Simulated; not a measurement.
# Pt4Li4Yb2, PBE +U: a self-consistent calculation at fixed positions

Program: an electronic-structure code (development build), plane waves with its own PAW datasets. The cell is a known structure type with other elements put in, at an estimated volume. It was generated, and needn't be a real material.

## Input

Lengths are in Å, energies in eV and positions fractional. Keys for the starting density, mixing and convergence are left out.

```yaml
crystal:
  lattice:
    - [0.0, 8.02107748, 0.0]
    - [4.01053874, 0.0, 0.0]
    - [2.00526937, 2.00526937, -4.82045938]
  atoms:
    - { symbol: Pt, position: [0.375, 0.25, 0.5] }
    - { symbol: Pt, position: [0.875, 0.25, 0.5] }
    - { symbol: Pt, position: [0.125, 0.75, 0.5] }
    - { symbol: Pt, position: [0.625, 0.75, 0.5] }
    - { symbol: Li, position: [0.1875, 0.375, 0.25] }
    - { symbol: Li, position: [0.6875, 0.375, 0.25] }
    - { symbol: Li, position: [0.3125, 0.625, 0.75] }
    - { symbol: Li, position: [0.8125, 0.625, 0.75] }
    - { symbol: Yb, position: [0.0, 0.0, 0.0] }
    - { symbol: Yb, position: [0.5, 0.0, 0.0] }
kpoints:
  mp_grid: { grid: [3, 5, 4], shift: [0.5, 0.0, 0.0] }
magnetization:
  spin_polarized: true
scf:
  occupations: { method: fermi_dirac, width: 0.0537 }
hamiltonian:
  pseudopotentials: { kind: paw }
  xc: pbe
  hubbard:
    projectors: all-electron-ortho-atomic
    sites: [{ species: Yb, l: f, u: 8.25, j: 0.49 }]
basis:
  ecutwfc: 420
```

## Result

- Free energy: -78504.5268 eV per cell, -7850.4527 eV per atom (its zero depends on the PAW datasets)
- Energy extrapolated to zero smearing: -78504.5145 eV per cell
- Valence electrons: 132
- k-points at the start of the run: 31
- Spin: collinear, with every site's spin moment under 0.01 μB

Electrons near each atom are the smooth valence density's integral over a sphere (radii in Å: Pt 1.40, Li 1.40, Yb 1.40). The spheres may overlap, only waves up to 11 Å⁻¹ are summed, and the values aren't ionic charges.

| Atom | Electrons |
|---|---|
| Pt 1 | 17.08 |
| Pt 2 | 17.08 |
| Pt 3 | 17.08 |
| Pt 4 | 17.08 |
| Li 5 | 3.81 |
| Li 6 | 3.81 |
| Li 7 | 3.81 |
| Li 8 | 3.81 |
| Yb 9 | 22.18 |
| Yb 10 | 22.18 |

Long-wave Fourier components of the smooth valence density, as its integral over the cell times exp(-iG·r), in electrons:

| h k l | d, Å | Re | Im |
|---|---|---|---|
| 0 0 1 | 4.821 | -18.5 | 0.00 |
| 0 1 0 | 3.703 | 30.9 | 0.00 |
| 0 1 1 | 3.703 | 30.9 | 0.00 |
| 2 0 0 | 3.703 | 30.9 | 0.00 |
| 2 0 1 | 3.703 | 30.9 | 0.00 |
| 2 1 1 | 2.836 | -1.77 | 0.00 |
| 2 -1 0 | 2.836 | -1.78 | 0.00 |
| 0 1 2 | 2.508 | 34.4 | 0.00 |
| 0 1 -1 | 2.508 | 34.4 | 0.00 |
| 2 0 2 | 2.508 | 34.4 | 0.00 |
| 2 0 -1 | 2.508 | 34.4 | 0.00 |
| 2 1 0 | 2.444 | 63.2 | 0.00 |
| 2 1 2 | 2.444 | 63.2 | 0.00 |
| 2 -1 1 | 2.444 | 63.2 | 0.00 |

This state isn't known to be the ground state.
